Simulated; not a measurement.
# HfTbS2, PBE: a self-consistent calculation at fixed positions

Program: an electronic-structure code (development build), plane waves with its own PAW datasets. The cell is a known structure type with other elements put in, at an estimated volume. It was generated, and needn't be a real material.

## Input

Lengths are in Å, energies in eV and positions fractional. Keys for the starting density, mixing and convergence are left out.

```yaml
crystal:
  lattice:
    - [3.770722, 0.0, 0.0]
    - [-1.885361, 3.265546, 0.0]
    - [-1.885361, 1.088515, 6.7881]
  atoms:
    - { symbol: Hf, position: [0.0, 0.0, 0.0] }
    - { symbol: Tb, position: [0.5, 0.5, 0.5] }
    - { symbol: S, position: [0.23463, 0.76537, 0.70389] }
    - { symbol: S, position: [0.76537, 0.23463, 0.29611] }
kpoints:
  mp_grid: { grid: [6, 6, 3], shift: [0.5, 0.5, 0.0] }
magnetization:
  spin_polarized: false
scf:
  occupations: { method: fermi_dirac }
  lower_state_search: "off"
hamiltonian:
  pseudopotentials: { kind: paw }
  xc: pbe
basis:
  ecutwfc: 420
```

## Result

- Free energy: -27469.3787 eV per cell, -6867.3447 eV per atom (its zero depends on the PAW datasets)
- Energy extrapolated to zero smearing: -27469.0336 eV per cell
- Valence electrons: 57
- k-points at the start of the run: 33
- Spin: not polarised

Electrons near each atom are the smooth valence density's integral over a sphere (radii in Å: Hf 1.40, Tb 1.40, S 1.32). The spheres may overlap, only waves up to 11 Å⁻¹ are summed, and the values aren't ionic charges.

| Atom | Electrons |
|---|---|
| Hf 1 | 23.60 |
| Tb 2 | 17.25 |
| S 3 | 5.50 |
| S 4 | 5.50 |

Long-wave Fourier components of the smooth valence density, as its integral over the cell times exp(-iG·r), in electrons:

| h k l | d, Å | Re | Im |
|---|---|---|---|
| 0 0 1 | 6.788 | 3.74 | 0.00 |
| 0 0 2 | 3.394 | 26.2 | 0.00 |
| 0 1 0 | 3.224 | 6.27 | 0.00 |
| 1 0 0 | 3.224 | 6.27 | 0.00 |
| 1 -1 -1 | 3.224 | 6.27 | 0.00 |
| 1 0 -1 | 3.110 | 24.1 | 0.00 |
| 1 -1 0 | 3.110 | 24.1 | 0.00 |
| 0 1 1 | 3.110 | 24.1 | 0.00 |
| 0 1 -1 | 2.749 | 31.2 | 0.00 |
| 1 0 1 | 2.749 | 31.2 | 0.00 |
| 1 -1 -2 | 2.749 | 31.2 | 0.00 |
| 1 0 -2 | 2.548 | 7.01 | 0.00 |
| 1 -1 1 | 2.548 | 7.01 | 0.00 |
| 0 1 2 | 2.548 | 7.01 | 0.00 |

This state isn't known to be the ground state.
